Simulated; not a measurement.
# Rh3BaO4Br, RPBE with spin-orbit coupling: a self-consistent calculation at fixed positions

Program: an electronic-structure code (development build), plane waves with its own PAW datasets. The cell is a crystal's, with a point defect. It was generated, and needn't be a real material.

## Input

Lengths are in Å, energies in eV and positions fractional. Keys for the starting density, mixing and convergence are left out.

```yaml
crystal:
  lattice:
    - [0.026892, 6.133927, -0.000323]
    - [5.97542, -3.04012, 0.012521]
    - [-0.008825, 0.00023, -4.083619]
  atoms:
    - { symbol: Rh, position: [0.255153, 0.501754, 0.989539] }
    - { symbol: Rh, position: [0.74612, 0.490354, 0.999514] }
    - { symbol: Ba, position: [0.502, 0.005682, 0.004227] }
    - { symbol: O, position: [0.372466, 0.25826, 0.994903] }
    - { symbol: O, position: [0.633379, 0.741151, 0.998947] }
    - { symbol: O, position: [0.878372, 0.253107, 0.004375] }
    - { symbol: O, position: [0.114965, 0.741678, 0.00742] }
    - { symbol: Rh, position: [0.000846, 0.002303, 0.007356] }
    - { symbol: Br, position: [0.946547, 0.417246, 0.49778] }
kpoints:
  mp_grid: { grid: [4, 3, 5], shift: [0.0, 0.0, 0.0] }
magnetization:
  noncollinear: true
  spin_orbit: true
scf:
  occupations: { method: methfessel_paxton, width: 0.0163 }
hamiltonian:
  pseudopotentials: { kind: paw_fr }
  xc: rpbe
basis:
  ecutwfc: 420
```

## Result

- Free energy: -30257.5448 eV per cell, -3361.9494 eV per atom (its zero depends on the PAW datasets)
- Energy extrapolated to zero smearing: -30257.5447 eV per cell
- Valence electrons: 92
- k-points at the start of the run: 31
- Spin: spinor wavefunctions, with every site's spin moment under 0.01 μB

Electrons near each atom are the smooth valence density's integral over a sphere (radii in Å: Rh 1.40, Ba 1.40, O 0.95, Br 1.40). The spheres may overlap, only waves up to 11 Å⁻¹ are summed, and the values aren't ionic charges.

| Atom | Electrons |
|---|---|
| Rh 1 | 16.27 |
| Rh 2 | 16.40 |
| Ba 3 | 7.93 |
| O 4 | 5.69 |
| O 5 | 5.64 |
| O 6 | 5.75 |
| O 7 | 5.65 |
| Rh 8 | 16.11 |
| Br 9 | 6.26 |

Long-wave Fourier components of the smooth valence density, as its integral over the cell times exp(-iG·r), in electrons:

| h k l | d, Å | Re | Im |
|---|---|---|---|
| 0 1 0 | 5.989 | -13.3 | -3.91 |
| 1 0 0 | 5.479 | 12.4 | 2.02 |
| 1 -1 0 | 5.440 | 2.98 | 0.70 |
| 0 0 1 | 4.084 | 60.6 | -0.08 |
| 0 1 -1 | 3.381 | -5.19 | 2.21 |
| 0 1 1 | 3.367 | -4.84 | -0.61 |
| 1 1 0 | 3.360 | 6.40 | -2.03 |
| 1 -2 0 | 3.333 | 10.3 | -2.15 |
| 1 0 -1 | 3.277 | 3.10 | 0.02 |
| 1 0 1 | 3.271 | 4.61 | -1.69 |
| 1 -1 1 | 3.269 | 10.0 | -0.76 |
| 1 -1 -1 | 3.263 | 11.4 | -0.81 |
| 2 -1 0 | 3.067 | 15.5 | -1.00 |
| 0 2 0 | 2.994 | 19.0 | 2.49 |

This state isn't known to be the ground state.
